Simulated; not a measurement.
# GaGe, r2SCAN: a self-consistent calculation at fixed positions

Program: an electronic-structure code (development build), plane waves with its own PAW datasets. The cell is a known structure type with other elements put in, at an estimated volume. It was generated, and needn't be a real material.

## Input

Lengths are in Å, energies in eV and positions fractional. Keys for the starting density, mixing and convergence are left out.

```yaml
crystal:
  lattice:
    - [0.0, 2.701974, 2.701974]
    - [2.701974, 0.0, 2.701974]
    - [2.701974, 2.701974, 0.0]
  atoms:
    - { symbol: Ga, position: [0.0, 0.0, 0.0] }
    - { symbol: Ge, position: [0.5, 0.5, 0.5] }
kpoints:
  mp_grid: { grid: [6, 6, 6], shift: [0.0, 0.0, 0.0] }
magnetization:
  spin_polarized: false
scf:
  occupations: { method: fermi_dirac }
  lower_state_search: "off"
hamiltonian:
  pseudopotentials: { kind: paw }
  xc: r2scan
basis:
  ecutwfc: 500
```

## Result

- Free energy: -8092.7029 eV per cell, -4046.3514 eV per atom (its zero depends on the PAW datasets)
- Energy extrapolated to zero smearing: -8092.6837 eV per cell
- Valence electrons: 27
- k-points at the start of the run: 16
- Spin: not polarised

Electrons near each atom are the smooth valence density's integral over a sphere (radii in Å: Ga 1.40, Ge 1.40). The spheres may overlap, only waves up to 11 Å⁻¹ are summed, and the values aren't ionic charges.

| Atom | Electrons |
|---|---|
| Ga 1 | 12.06 |
| Ge 2 | 12.91 |

Long-wave Fourier components of the smooth valence density, as its integral over the cell times exp(-iG·r), in electrons:

| h k l | d, Å | Re | Im |
|---|---|---|---|
| 0 0 1 | 3.120 | -0.60 | 0.00 |
| 0 1 0 | 3.120 | -0.60 | 0.00 |
| 1 0 0 | 3.120 | -0.60 | 0.00 |
| 1 1 1 | 3.120 | -0.60 | 0.00 |
| 0 1 1 | 2.702 | 17.6 | 0.00 |
| 1 0 1 | 2.702 | 17.6 | 0.00 |
| 1 1 0 | 2.702 | 17.6 | 0.00 |
| 0 1 -1 | 1.911 | 13.7 | 0.00 |
| 1 0 -1 | 1.911 | 13.7 | 0.00 |
| 1 1 2 | 1.911 | 13.7 | 0.00 |
| 1 2 1 | 1.911 | 13.7 | 0.00 |
| 1 -1 0 | 1.911 | 13.7 | 0.00 |
| 2 1 1 | 1.911 | 13.7 | 0.00 |
| 0 1 2 | 1.629 | -0.27 | 0.00 |

This state isn't known to be the ground state.
